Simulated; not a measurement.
# O4Cu2Li2, r2SCAN +U: a self-consistent calculation at fixed positions

Program: an electronic-structure code (development build), plane waves with its own PAW datasets. The cell is a known structure type with other elements put in, at an estimated volume. It was generated, and needn't be a real material.

## Input

Lengths are in Å, energies in eV and positions fractional. Keys for the starting density, mixing and convergence are left out.

```yaml
crystal:
  lattice:
    - [1.42337191, 2.46535276, 0.0]
    - [-2.84674381, 3.28713735, 4.71507517]
    - [1.42337191, 0.82178459, 4.71507517]
  atoms:
    - { symbol: O, position: [0.13745, 0.62085, 0.10425] }
    - { symbol: O, position: [0.63745, 0.12085, 0.60425] }
    - { symbol: O, position: [0.36255, 0.87915, 0.39575] }
    - { symbol: O, position: [0.86255, 0.37915, 0.89575] }
    - { symbol: Cu, position: [0.25, 0.25, 0.25] }
    - { symbol: Cu, position: [0.75, 0.75, 0.75] }
    - { symbol: Li, position: [0.0, 0.0, 0.0] }
    - { symbol: Li, position: [0.5, 0.5, 0.5] }
kpoints:
  mp_grid: { grid: [7, 4, 5], shift: [0.0, 0.5, 0.0] }
magnetization:
  spin_polarized: true
scf:
  occupations: { method: gaussian, width: 0.2489 }
hamiltonian:
  pseudopotentials: { kind: paw }
  xc: r2scan
  hubbard:
    projectors: all-electron-ortho-atomic
    sites: [{ species: Cu, l: d, u_eff: 6.63 }]
basis:
  ecutwfc: 500
```

## Result

- Free energy: -15943.1233 eV per cell, -1992.8904 eV per atom (its zero depends on the PAW datasets)
- Energy extrapolated to zero smearing: -15943.1233 eV per cell
- Valence electrons: 68
- k-points at the start of the run: 70
- Spin: collinear
- Total spin moment of the cell: about 4.0 μB

Electrons near each atom are the smooth valence density's integral over a sphere (radii in Å: O 0.95, Cu 1.40, Li 1.40). The spheres may overlap, only waves up to 11 Å⁻¹ are summed, and the values aren't ionic charges. The spin moments are the program's own, from other spheres that don't overlap.

| Atom | Electrons | Spin moment, μB |
|---|---|---|
| O 1 | 5.73 | 0.48 |
| O 2 | 5.73 | 0.48 |
| O 3 | 5.73 | 0.48 |
| O 4 | 5.73 | 0.48 |
| Cu 5 | 19.50 | 0.98 |
| Cu 6 | 19.50 | 0.98 |
| Li 7 | 3.35 | 0.01 |
| Li 8 | 3.35 | 0.01 |

Long-wave Fourier components of the smooth valence density, as its integral over the cell times exp(-iG·r), in electrons:

| h k l | d, Å | Re | Im |
|---|---|---|---|
| 0 1 1 | 4.715 | -32.0 | 0.00 |
| 1 0 1 | 2.429 | -21.7 | 0.00 |
| 1 1 0 | 2.429 | -21.7 | 0.00 |
| 0 2 0 | 2.429 | -21.7 | 0.00 |
| 0 2 2 | 2.357 | 14.6 | 0.00 |
| 1 2 1 | 2.328 | 13.9 | 0.00 |
| 1 -1 0 | 2.328 | 13.9 | 0.00 |
| 0 1 -1 | 2.328 | 13.9 | 0.00 |
| 1 0 -1 | 2.022 | 37.9 | 0.00 |
| 1 1 2 | 2.022 | 37.9 | 0.00 |
| 0 3 1 | 2.022 | 37.9 | 0.00 |
| 1 -2 -1 | 1.859 | -15.7 | 0.00 |
| 1 3 2 | 1.859 | -15.7 | 0.00 |
| 0 0 2 | 1.859 | -15.7 | 0.00 |

This state isn't known to be the ground state.
